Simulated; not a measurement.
# Cr2F6K2, LDA +U: a self-consistent calculation at fixed positions

Program: an electronic-structure code (development build), plane waves with its own PAW datasets. The cell is a known structure type with other elements put in, at an estimated volume. It was generated, and needn't be a real material.

## Input

Lengths are in Å, energies in eV and positions fractional. Keys for the starting density, mixing and convergence are left out.

```yaml
crystal:
  lattice:
    - [0.0, 4.19523032, 4.19523032]
    - [4.19523032, 0.0, 4.19523032]
    - [4.19523032, 4.19523032, 0.0]
  atoms:
    - { symbol: Cr, position: [0.0, 0.0, 0.0], spin: 4.0 }
    - { symbol: Cr, position: [0.5, 0.5, 0.5], spin: 4.0 }
    - { symbol: F, position: [0.75, 0.25, 0.25] }
    - { symbol: F, position: [0.25, 0.75, 0.75] }
    - { symbol: F, position: [0.25, 0.75, 0.25] }
    - { symbol: F, position: [0.75, 0.25, 0.75] }
    - { symbol: F, position: [0.25, 0.25, 0.75] }
    - { symbol: F, position: [0.75, 0.75, 0.25] }
    - { symbol: K, position: [0.25, 0.25, 0.25] }
    - { symbol: K, position: [0.75, 0.75, 0.75] }
kpoints:
  mp_grid: { grid: [4, 4, 4], shift: [0.0, 0.0, 0.0] }
magnetization:
  spin_polarized: true
scf:
  occupations: { method: gaussian, width: 0.0694 }
hamiltonian:
  pseudopotentials: { kind: paw }
  xc: lda
  hubbard:
    projectors: all-electron-ortho-atomic
    sites: [{ species: Cr, l: d, u_eff: 2.58 }]
basis:
  ecutwfc: 420
```

## Result

- Free energy: -14406.0785 eV per cell, -1440.6078 eV per atom (its zero depends on the PAW datasets)
- Energy extrapolated to zero smearing: -14406.0783 eV per cell
- Valence electrons: 88
- k-points at the start of the run: 36 (the crystal's symmetry wasn't imposed)
- Spin: collinear
- Total spin moment of the cell: about 8.0 μB

Electrons near each atom are the smooth valence density's integral over a sphere (radii in Å: Cr 1.40, F 0.96, K 1.40). The spheres may overlap, only waves up to 11 Å⁻¹ are summed, and the values aren't ionic charges. The spin moments are the program's own, from other spheres that don't overlap.

| Atom | Electrons | Spin moment, μB |
|---|---|---|
| Cr 1 | 13.26 | 3.23 |
| Cr 2 | 13.27 | 3.24 |
| F 3 | 6.69 | 0.02 |
| F 4 | 6.69 | 0.02 |
| F 5 | 6.69 | 0.02 |
| F 6 | 6.69 | 0.02 |
| F 7 | 6.69 | 0.02 |
| F 8 | 6.69 | 0.02 |
| K 9 | 7.80 | 0.00 |
| K 10 | 7.80 | 0.00 |

Long-wave Fourier components of the smooth valence density, as its integral over the cell times exp(-iG·r), in electrons:

| h k l | d, Å | Re | Im |
|---|---|---|---|
| 0 1 1 | 4.195 | 21.7 | 0.00 |
| 1 0 1 | 4.195 | 21.8 | 0.00 |
| 1 1 0 | 4.195 | 21.8 | 0.00 |
| 0 1 -1 | 2.966 | 17.6 | 0.00 |
| 1 0 -1 | 2.966 | 17.6 | 0.00 |
| 1 1 2 | 2.966 | 17.6 | 0.00 |
| 1 2 1 | 2.966 | 17.6 | 0.00 |
| 1 -1 0 | 2.966 | 17.6 | 0.00 |
| 2 1 1 | 2.966 | 17.6 | 0.00 |
| 0 1 2 | 2.530 | -0.09 | 0.00 |
| 0 2 1 | 2.530 | -0.09 | 0.00 |
| 1 0 2 | 2.530 | 0.04 | 0.00 |
| 1 1 -1 | 2.530 | 0.04 | 0.00 |
| 1 2 0 | 2.530 | 0.04 | 0.00 |

This state isn't known to be the ground state.
